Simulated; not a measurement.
# Er2Cs2Se6Tl2, PBE: a self-consistent calculation at fixed positions

Program: an electronic-structure code (development build), plane waves with its own PAW datasets. The cell is a known structure type with other elements put in, then strained and with its atoms displaced. It was generated, and needn't be a real material.

## Input

Lengths are in Å, energies in eV and positions fractional. Keys for the starting density, mixing and convergence are left out.

```yaml
crystal:
  lattice:
    - [4.195955, 0.007569, 0.040954]
    - [2.083437, -7.980879, -0.009458]
    - [-0.108015, -0.0411, -11.132537]
  atoms:
    - { symbol: Er, position: [0.062157, 0.968826, 0.996487] }
    - { symbol: Er, position: [0.987597, 0.988899, 0.504008] }
    - { symbol: Cs, position: [0.741739, 0.52736, 0.761251] }
    - { symbol: Cs, position: [0.250953, 0.512842, 0.240841] }
    - { symbol: Se, position: [0.455892, 0.231696, 0.98017] }
    - { symbol: Se, position: [0.64658, 0.736079, 0.467045] }
    - { symbol: Se, position: [0.566781, 0.763361, 0.066418] }
    - { symbol: Se, position: [0.371468, 0.213861, 0.540195] }
    - { symbol: Se, position: [0.05696, 0.894956, 0.720637] }
    - { symbol: Se, position: [0.91977, 0.118852, 0.232932] }
    - { symbol: Tl, position: [0.476208, 0.075232, 0.719384] }
    - { symbol: Tl, position: [0.466044, 0.93186, 0.2593] }
kpoints:
  mp_grid: { grid: [5, 3, 2], shift: [0.5, 0.0, 0.0] }
magnetization:
  spin_polarized: false
scf:
  occupations: { method: fermi_dirac }
  lower_state_search: "off"
hamiltonian:
  pseudopotentials: { kind: paw }
  xc: pbe
basis:
  ecutwfc: 420
```

## Result

- Free energy: -91225.8350 eV per cell, -7602.1529 eV per atom (its zero depends on the PAW datasets)
- Energy extrapolated to zero smearing: -91225.2251 eV per cell
- Valence electrons: 184
- k-points at the start of the run: 16
- Spin: not polarised

Electrons near each atom are the smooth valence density's integral over a sphere (radii in Å: Er 1.40, Cs 1.40, Se 1.40, Tl 1.40). The spheres may overlap, only waves up to 11 Å⁻¹ are summed, and the values aren't ionic charges.

| Atom | Electrons |
|---|---|
| Er 1 | 20.09 |
| Er 2 | 20.17 |
| Cs 3 | 6.68 |
| Cs 4 | 6.72 |
| Se 5 | 14.92 |
| Se 6 | 15.00 |
| Se 7 | 15.26 |
| Se 8 | 15.32 |
| Se 9 | 15.31 |
| Se 10 | 15.13 |
| Tl 11 | 11.63 |
| Tl 12 | 11.48 |

Long-wave Fourier components of the smooth valence density, as its integral over the cell times exp(-iG·r), in electrons:

| h k l | d, Å | Re | Im |
|---|---|---|---|
| 0 0 1 | 11.131 | -3.81 | -3.11 |
| 0 1 0 | 7.984 | 74.5 | 6.14 |
| 0 1 1 | 6.511 | 0.70 | 1.02 |
| 0 1 -1 | 6.465 | -8.27 | -3.32 |
| 0 0 2 | 5.565 | 27.4 | -19.0 |
| 0 1 2 | 4.582 | 14.0 | -9.24 |
| 0 1 -2 | 4.550 | 13.3 | 12.3 |
| 1 0 0 | 4.061 | -2.51 | -4.05 |
| 1 1 0 | 4.054 | 10.9 | -4.02 |
| 0 2 0 | 3.992 | 7.43 | -2.91 |
| 1 0 -1 | 3.841 | -14.6 | -9.27 |
| 1 1 -1 | 3.830 | 25.0 | -3.00 |
| 1 0 1 | 3.790 | 1.15 | -1.77 |
| 1 1 1 | 3.789 | -4.85 | -3.96 |

This state isn't known to be the ground state.
